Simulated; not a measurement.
# Re4Co4Ge4, r2SCAN: a self-consistent calculation at fixed positions

Program: an electronic-structure code (development build), plane waves with its own PAW datasets. The cell is a known structure type with other elements put in, at an estimated volume. It was generated, and needn't be a real material.

## Input

Lengths are in Å, energies in eV and positions fractional. Keys for the starting density, mixing and convergence are left out.

```yaml
crystal:
  lattice:
    - [6.332367, 0.0, 0.0]
    - [0.0, 3.611288, 0.0]
    - [0.0, 0.0, 7.348147]
  atoms:
    - { symbol: Re, position: [0.021, 0.25, 0.18] }
    - { symbol: Re, position: [0.479, 0.75, 0.68] }
    - { symbol: Re, position: [0.521, 0.25, 0.32] }
    - { symbol: Re, position: [0.979, 0.75, 0.82] }
    - { symbol: Co, position: [0.142, 0.25, 0.561] }
    - { symbol: Co, position: [0.358, 0.75, 0.061] }
    - { symbol: Co, position: [0.642, 0.25, 0.939] }
    - { symbol: Co, position: [0.858, 0.75, 0.439] }
    - { symbol: Ge, position: [0.765, 0.25, 0.623] }
    - { symbol: Ge, position: [0.735, 0.75, 0.123] }
    - { symbol: Ge, position: [0.265, 0.25, 0.877] }
    - { symbol: Ge, position: [0.235, 0.75, 0.377] }
kpoints:
  mp_grid: { grid: [3, 5, 3], shift: [0.5, 0.5, 0.5] }
magnetization:
  spin_polarized: false
scf:
  occupations: { method: fermi_dirac }
  lower_state_search: "off"
hamiltonian:
  pseudopotentials: { kind: paw }
  xc: r2scan
basis:
  ecutwfc: 500
```

## Result

- Free energy: -81256.8925 eV per cell, -6771.4077 eV per atom (its zero depends on the PAW datasets)
- Energy extrapolated to zero smearing: -81256.6606 eV per cell
- Valence electrons: 184
- k-points at the start of the run: 12
- Spin: not polarised

Electrons near each atom are the smooth valence density's integral over a sphere (radii in Å: Re 1.40, Co 1.39, Ge 1.40). The spheres may overlap, only waves up to 11 Å⁻¹ are summed, and the values aren't ionic charges.

| Atom | Electrons |
|---|---|
| Re 1 | 13.48 |
| Re 2 | 13.48 |
| Re 3 | 13.48 |
| Re 4 | 13.48 |
| Co 5 | 17.03 |
| Co 6 | 17.03 |
| Co 7 | 17.03 |
| Co 8 | 17.03 |
| Ge 9 | 13.57 |
| Ge 10 | 13.57 |
| Ge 11 | 13.57 |
| Ge 12 | 13.57 |

Long-wave Fourier components of the smooth valence density, as its integral over the cell times exp(-iG·r), in electrons:

| h k l | d, Å | Re | Im |
|---|---|---|---|
| 1 0 1 | 4.797 | -18.4 | 0.00 |
| 1 0 -1 | 4.797 | -18.4 | 0.00 |
| 0 0 2 | 3.674 | 15.8 | 0.00 |
| 0 1 1 | 3.241 | 15.7 | 0.00 |
| 0 1 -1 | 3.241 | -15.7 | 0.00 |
| 1 0 2 | 3.178 | 8.05 | 0.00 |
| 1 0 -2 | 3.178 | -8.05 | 0.00 |
| 2 0 0 | 3.166 | -16.6 | 0.00 |
| 2 0 1 | 2.908 | 5.81 | 0.00 |
| 2 0 -1 | 2.908 | -5.81 | 0.00 |
| 1 1 1 | 2.885 | 6.98 | 0.00 |
| 1 1 -1 | 2.885 | 6.98 | 0.00 |
| 1 -1 1 | 2.885 | -6.98 | 0.00 |
| 1 -1 -1 | 2.885 | -6.98 | 0.00 |

This state isn't known to be the ground state.
